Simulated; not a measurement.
# Sm3Au3Hg3, a composed functional: a self-consistent calculation at fixed positions

Program: an electronic-structure code (development build), plane waves with its own PAW datasets. The cell is a known structure type with other elements put in, then strained and with its atoms displaced. It was generated, and needn't be a real material.

## Input

Lengths are in Å, energies in eV and positions fractional. Keys for the starting density, mixing and convergence are left out.

```yaml
crystal:
  lattice:
    - [3.781155, 6.771443, -0.069676]
    - [-3.887773, 6.832998, 0.006073]
    - [-0.03787, -0.018358, 3.930703]
  atoms:
    - { symbol: Sm, position: [0.598776, 0.430995, 0.477767] }
    - { symbol: Sm, position: [0.396231, 0.979357, 0.48793] }
    - { symbol: Sm, position: [0.997503, 0.592098, 0.518151] }
    - { symbol: Au, position: [0.990496, 0.002574, 0.474594] }
    - { symbol: Au, position: [0.29242, 0.340526, 0.988413] }
    - { symbol: Au, position: [0.702514, 0.649254, 0.982505] }
    - { symbol: Hg, position: [0.236298, 0.752094, 0.968583] }
    - { symbol: Hg, position: [0.753241, 0.99168, 0.975885] }
    - { symbol: Hg, position: [0.002582, 0.286748, 0.989336] }
kpoints:
  mp_grid: { grid: [3, 3, 5], shift: [0.5, 0.0, 0.0] }
magnetization:
  spin_polarized: false
scf:
  occupations: { method: cold, width: 0.1412 }
hamiltonian:
  pseudopotentials: { kind: paw }
  xc: { exchange: r2scan, correlation: pbesol }
basis:
  ecutwfc: 500
```

## Result

- Free energy: -105855.6093 eV per cell, -11761.7344 eV per atom (its zero depends on the PAW datasets)
- Energy extrapolated to zero smearing: -105855.6807 eV per cell
- Valence electrons: 165
- k-points at the start of the run: 23
- Spin: not polarised

Electrons near each atom are the smooth valence density's integral over a sphere (radii in Å: Sm 1.40, Au 1.40, Hg 1.40). The spheres may overlap, only waves up to 11 Å⁻¹ are summed, and the values aren't ionic charges.

| Atom | Electrons |
|---|---|
| Sm 1 | 13.72 |
| Sm 2 | 13.72 |
| Sm 3 | 13.87 |
| Au 4 | 18.03 |
| Au 5 | 18.06 |
| Au 6 | 18.14 |
| Hg 7 | 18.75 |
| Hg 8 | 18.71 |
| Hg 9 | 18.91 |

Long-wave Fourier components of the smooth valence density, as its integral over the cell times exp(-iG·r), in electrons:

| h k l | d, Å | Re | Im |
|---|---|---|---|
| 1 1 0 | 6.801 | 0.49 | -3.38 |
| 0 1 0 | 6.725 | 1.51 | 4.07 |
| 1 0 0 | 6.634 | 19.1 | 0.51 |
| 1 2 0 | 3.930 | 14.4 | 18.6 |
| 0 0 1 | 3.930 | 26.6 | 5.49 |
| 2 1 0 | 3.876 | 8.42 | -2.35 |
| 1 -1 0 | 3.834 | 11.0 | 8.06 |
| 1 1 -1 | 3.417 | -11.8 | 6.39 |
| 1 0 -1 | 3.414 | 0.33 | -2.15 |
| 0 1 1 | 3.412 | -13.1 | -3.91 |
| 2 2 0 | 3.401 | 8.95 | 5.62 |
| 1 1 1 | 3.389 | -16.2 | 0.54 |
| 0 1 -1 | 3.375 | -6.24 | 0.02 |
| 0 2 0 | 3.363 | 10.7 | 7.78 |

This state isn't known to be the ground state.
